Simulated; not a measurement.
# Cu6P2, PBE: a self-consistent calculation at fixed positions

Program: an electronic-structure code (development build), plane waves with its own PAW datasets. The cell is strained, with displaced atoms. It was generated, and needn't be a real material.

## Input

Lengths are in Å, energies in eV and positions fractional. Keys for the starting density, mixing and convergence are left out.

```yaml
crystal:
  lattice:
    - [4.020009, 0.066415, 0.018824]
    - [-1.952488, 3.391804, -0.069234]
    - [0.033058, -0.121306, 7.167702]
  atoms:
    - { symbol: Cu, position: [0.063044, 0.077625, 0.185447] }
    - { symbol: Cu, position: [0.020523, 0.963986, 0.805211] }
    - { symbol: P, position: [0.306853, 0.627479, 0.279861] }
    - { symbol: P, position: [0.689589, 0.311009, 0.719345] }
    - { symbol: Cu, position: [0.281877, 0.609895, 0.605324] }
    - { symbol: Cu, position: [0.657825, 0.27774, 0.443266] }
    - { symbol: Cu, position: [0.292718, 0.662305, 0.940425] }
    - { symbol: Cu, position: [0.651484, 0.307013, 0.049125] }
kpoints:
  mp_grid: { grid: [5, 5, 3], shift: [0.5, 0.5, 0.0] }
magnetization:
  spin_polarized: false
scf:
  occupations: { method: fermi_dirac }
  lower_state_search: "off"
hamiltonian:
  pseudopotentials: { kind: paw }
  xc: pbe
basis:
  ecutwfc: 420
```

## Result

- Free energy: -41260.6542 eV per cell, -5157.5818 eV per atom (its zero depends on the PAW datasets)
- Energy extrapolated to zero smearing: -41260.6231 eV per cell
- Valence electrons: 124
- k-points at the start of the run: 38
- Spin: not polarised

Electrons near each atom are the smooth valence density's integral over a sphere (radii in Å: Cu 1.40, P 1.39). The spheres may overlap, only waves up to 11 Å⁻¹ are summed, and the values aren't ionic charges.

| Atom | Electrons |
|---|---|
| Cu 1 | 19.04 |
| Cu 2 | 18.97 |
| P 3 | 5.05 |
| P 4 | 5.35 |
| Cu 5 | 18.98 |
| Cu 6 | 18.98 |
| Cu 7 | 19.00 |
| Cu 8 | 18.82 |

Long-wave Fourier components of the smooth valence density, as its integral over the cell times exp(-iG·r), in electrons:

| h k l | d, Å | Re | Im |
|---|---|---|---|
| 0 0 1 | 7.164 | 14.5 | 6.28 |
| 0 0 2 | 3.582 | 12.6 | -4.72 |
| 1 0 0 | 3.517 | 3.34 | -12.6 |
| 0 1 0 | 3.422 | -1.81 | -10.9 |
| 1 -1 0 | 3.416 | -10.4 | -1.93 |
| 1 0 -1 | 3.168 | -6.35 | -8.38 |
| 1 0 1 | 3.146 | 23.8 | -1.50 |
| 0 1 -1 | 3.130 | 35.9 | 8.44 |
| 1 -1 1 | 3.115 | -0.85 | -6.49 |
| 1 -1 -1 | 3.053 | 19.3 | -0.96 |
| 0 1 1 | 3.047 | -16.4 | -1.98 |
| 1 0 -2 | 2.521 | -26.1 | 10.1 |
| 0 1 -2 | 2.518 | -24.7 | -13.6 |
| 1 -1 2 | 2.505 | -31.5 | -7.03 |

This state isn't known to be the ground state.
